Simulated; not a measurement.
# CaSnB2O6, r2SCAN: a self-consistent calculation at fixed positions

Program: an electronic-structure code (development build), plane waves with its own PAW datasets. The cell is strained, with displaced atoms. It was generated, and needn't be a real material.

## Input

Lengths are in Å, energies in eV and positions fractional. Keys for the starting density, mixing and convergence are left out.

```yaml
crystal:
  lattice:
    - [2.3767, 4.159942, 0.084057]
    - [-2.454759, 4.20501, 0.039205]
    - [-2.379252, 1.495208, 5.299603]
  atoms:
    - { symbol: Ca, position: [0.027277, 0.944905, 0.999147] }
    - { symbol: Sn, position: [0.483324, 0.021891, 0.472873] }
    - { symbol: B, position: [0.234519, 0.559349, 0.708544] }
    - { symbol: B, position: [0.751198, 0.516061, 0.256916] }
    - { symbol: O, position: [0.515823, 0.203266, 0.72085] }
    - { symbol: O, position: [0.251522, 0.783307, 0.707247] }
    - { symbol: O, position: [0.967252, 0.534309, 0.727209] }
    - { symbol: O, position: [0.516541, 0.738189, 0.272551] }
    - { symbol: O, position: [0.741039, 0.199998, 0.295577] }
    - { symbol: O, position: [0.051865, 0.481559, 0.247871] }
kpoints:
  mp_grid: { grid: [5, 5, 4], shift: [0.5, 0.0, 0.5] }
magnetization:
  spin_polarized: false
scf:
  occupations: { method: fermi_dirac }
  lower_state_search: "off"
hamiltonian:
  pseudopotentials: { kind: paw }
  xc: r2scan
basis:
  ecutwfc: 500
```

## Result

- Free energy: -11590.8803 eV per cell, -1159.0880 eV per atom (its zero depends on the PAW datasets)
- Energy extrapolated to zero smearing: -11590.8803 eV per cell
- Valence electrons: 66
- k-points at the start of the run: 50
- Spin: not polarised

Electrons near each atom are the smooth valence density's integral over a sphere (radii in Å: Ca 1.40, Sn 1.40, B 1.15, O 0.95). The spheres may overlap, only waves up to 11 Å⁻¹ are summed, and the values aren't ionic charges.

| Atom | Electrons |
|---|---|
| Ca 1 | 8.66 |
| Sn 2 | 12.67 |
| B 3 | 6.27 |
| B 4 | 6.24 |
| O 5 | 5.82 |
| O 6 | 6.21 |
| O 7 | 5.92 |
| O 8 | 6.17 |
| O 9 | 5.93 |
| O 10 | 6.01 |

Long-wave Fourier components of the smooth valence density, as the integral over the cell of the density times exp(-iG·r), in electrons:

| h k l | d, Å | Re | Im |
|---|---|---|---|
| 0 0 1 | 5.299 | -9.34 | -1.85 |
| 0 1 1 | 4.075 | -4.83 | 3.63 |
| 1 0 0 | 4.045 | -3.37 | -1.66 |
| 1 1 0 | 4.014 | -4.24 | 3.37 |
| 1 1 1 | 3.746 | 4.77 | 1.57 |
| 0 1 0 | 3.728 | 6.19 | 2.46 |
| 1 0 -1 | 3.631 | 6.62 | -2.39 |
| 1 0 1 | 2.916 | 22.4 | 1.53 |
| 0 1 2 | 2.890 | 22.7 | 3.55 |
| 1 1 -1 | 2.838 | 18.4 | -1.08 |
| 0 0 2 | 2.650 | -13.3 | 0.57 |
| 1 1 2 | 2.568 | 1.98 | -0.90 |
| 0 1 -1 | 2.541 | -0.77 | 2.40 |
| 1 0 -2 | 2.486 | 2.67 | 1.52 |

This state isn't known to be the ground state.
